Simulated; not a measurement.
# I2SbHg, PBE: a self-consistent calculation at fixed positions

Program: an electronic-structure code (development build), plane waves with its own PAW datasets. The cell is a known structure type with other elements put in, at an estimated volume. It was generated, and needn't be a real material.

## Input

Lengths are in Å, energies in eV and positions fractional. Keys for the starting density, mixing and convergence are left out.

```yaml
crystal:
  lattice:
    - [2.321421, 4.020816, 0.0]
    - [-2.321421, 4.020816, 0.0]
    - [0.0, -2.680541, 8.150071]
  atoms:
    - { symbol: I, position: [0.243, 0.243, 0.729] }
    - { symbol: I, position: [0.757, 0.757, 0.271] }
    - { symbol: Sb, position: [0.5, 0.5, 0.5] }
    - { symbol: Hg, position: [0.0, 0.0, 0.0] }
kpoints:
  mp_grid: { grid: [5, 5, 3], shift: [0.5, 0.5, 0.0] }
magnetization:
  spin_polarized: false
scf:
  occupations: { method: gaussian, width: 0.1061 }
  lower_state_search: "off"
hamiltonian:
  pseudopotentials: { kind: paw }
  xc: pbe
basis:
  ecutwfc: 420
```

## Result

- Free energy: -35323.3964 eV per cell, -8830.8491 eV per atom (its zero depends on the PAW datasets)
- Energy extrapolated to zero smearing: -35323.3852 eV per cell
- Valence electrons: 69
- k-points at the start of the run: 24
- Spin: not polarised

Electrons near each atom are the smooth valence density's integral over a sphere (radii in Å: I 1.40, Sb 1.40, Hg 1.40). The spheres may overlap, only waves up to 11 Å⁻¹ are summed, and the values aren't ionic charges.

| Atom | Electrons |
|---|---|
| I 1 | 14.99 |
| I 2 | 14.99 |
| Sb 3 | 12.79 |
| Hg 4 | 18.49 |

Long-wave Fourier components of the smooth valence density, as its integral over the cell times exp(-iG·r), in electrons:

| h k l | d, Å | Re | Im |
|---|---|---|---|
| 0 0 1 | 8.150 | 0.87 | 0.00 |
| 0 0 2 | 4.075 | 1.97 | 0.00 |
| 1 0 0 | 3.967 | 5.55 | 0.00 |
| 0 1 0 | 3.967 | 5.55 | 0.00 |
| 1 1 -1 | 3.967 | 5.54 | 0.00 |
| 0 1 -1 | 3.820 | 1.24 | 0.00 |
| 1 0 -1 | 3.820 | 1.24 | 0.00 |
| 1 1 0 | 3.820 | 1.28 | 0.00 |
| 1 0 1 | 3.359 | 45.0 | 0.00 |
| 0 1 1 | 3.359 | 45.0 | 0.00 |
| 1 1 -2 | 3.359 | 44.9 | 0.00 |
| 0 1 -2 | 3.106 | 8.45 | 0.00 |
| 1 0 -2 | 3.106 | 8.45 | 0.00 |
| 1 1 1 | 3.106 | 8.40 | 0.00 |

This state isn't known to be the ground state.
